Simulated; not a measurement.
# Os4La2, a composed functional: a self-consistent calculation at fixed positions

Program: an electronic-structure code (development build), plane waves with its own PAW datasets. The cell is a known structure type with other elements put in, at an estimated volume. It was generated, and needn't be a real material.

## Input

Lengths are in Å, energies in eV and positions fractional. Keys for the starting density, mixing and convergence are left out.

```yaml
crystal:
  lattice:
    - [0.0, 3.931044, 3.931044]
    - [3.931044, 0.0, 3.931044]
    - [3.931044, 3.931044, 0.0]
  atoms:
    - { symbol: Os, position: [0.625, 0.625, 0.625] }
    - { symbol: Os, position: [0.125, 0.625, 0.625] }
    - { symbol: Os, position: [0.625, 0.625, 0.125] }
    - { symbol: Os, position: [0.625, 0.125, 0.625] }
    - { symbol: La, position: [0.0, 0.0, 0.0] }
    - { symbol: La, position: [0.25, 0.25, 0.25] }
kpoints:
  mp_grid: { grid: [2, 2, 2], shift: [0, 0, 0] }
magnetization:
  spin_polarized: false
scf:
  occupations: { method: gaussian, width: 0.1177 }
hamiltonian:
  pseudopotentials: { kind: paw }
  xc:
    exchange: pbe
    correlation: pbe
    exx: [{ coeff: 0.344, omega: 1.077 }, { coeff: 0.08 }]
basis:
  ecutwfc: 420
```

## Result

The hybrid ran on the mesh above. Its free energy and density were then corrected to a 4×4×4 mesh, by adding the change that a PBE run showed between the two meshes.

- Free energy: -58052.5347 eV per cell, -9675.4224 eV per atom (its zero depends on the PAW datasets)
- Valence electrons: 86
- k-points at the start of the run: 3
- Spin: not polarised

Electrons near each atom are the smooth valence density's integral over a sphere (radii in Å: Os 1.40, La 1.40). The spheres may overlap, only waves up to 11 Å⁻¹ are summed, and the values aren't ionic charges.

| Atom | Electrons |
|---|---|
| Os 1 | 14.79 |
| Os 2 | 14.79 |
| Os 3 | 14.79 |
| Os 4 | 14.79 |
| La 5 | 8.29 |
| La 6 | 8.29 |

Long-wave Fourier components of the smooth valence density, as its integral over the cell times exp(-iG·r), in electrons:

| h k l | d, Å | Re | Im |
|---|---|---|---|
| 0 1 0 | 4.539 | -10.7 | 10.7 |
| 1 0 0 | 4.539 | -10.7 | 10.7 |
| 0 0 1 | 4.539 | -10.7 | 10.7 |
| 1 1 1 | 4.539 | -10.7 | -10.7 |
| 1 -1 0 | 2.780 | 6.72 | 0.00 |
| 0 1 -1 | 2.780 | 6.72 | 0.00 |
| 1 0 -1 | 2.780 | 6.72 | 0.00 |
| 1 2 1 | 2.780 | 6.72 | 0.00 |
| 2 1 1 | 2.780 | 6.72 | 0.00 |
| 1 1 2 | 2.780 | 6.72 | 0.00 |
| 0 2 1 | 2.370 | 11.9 | 11.9 |
| 1 1 -1 | 2.370 | 11.9 | -11.9 |
| 1 2 0 | 2.370 | 11.9 | 11.9 |
| 1 -1 1 | 2.370 | 11.9 | -11.9 |

This state isn't known to be the ground state.
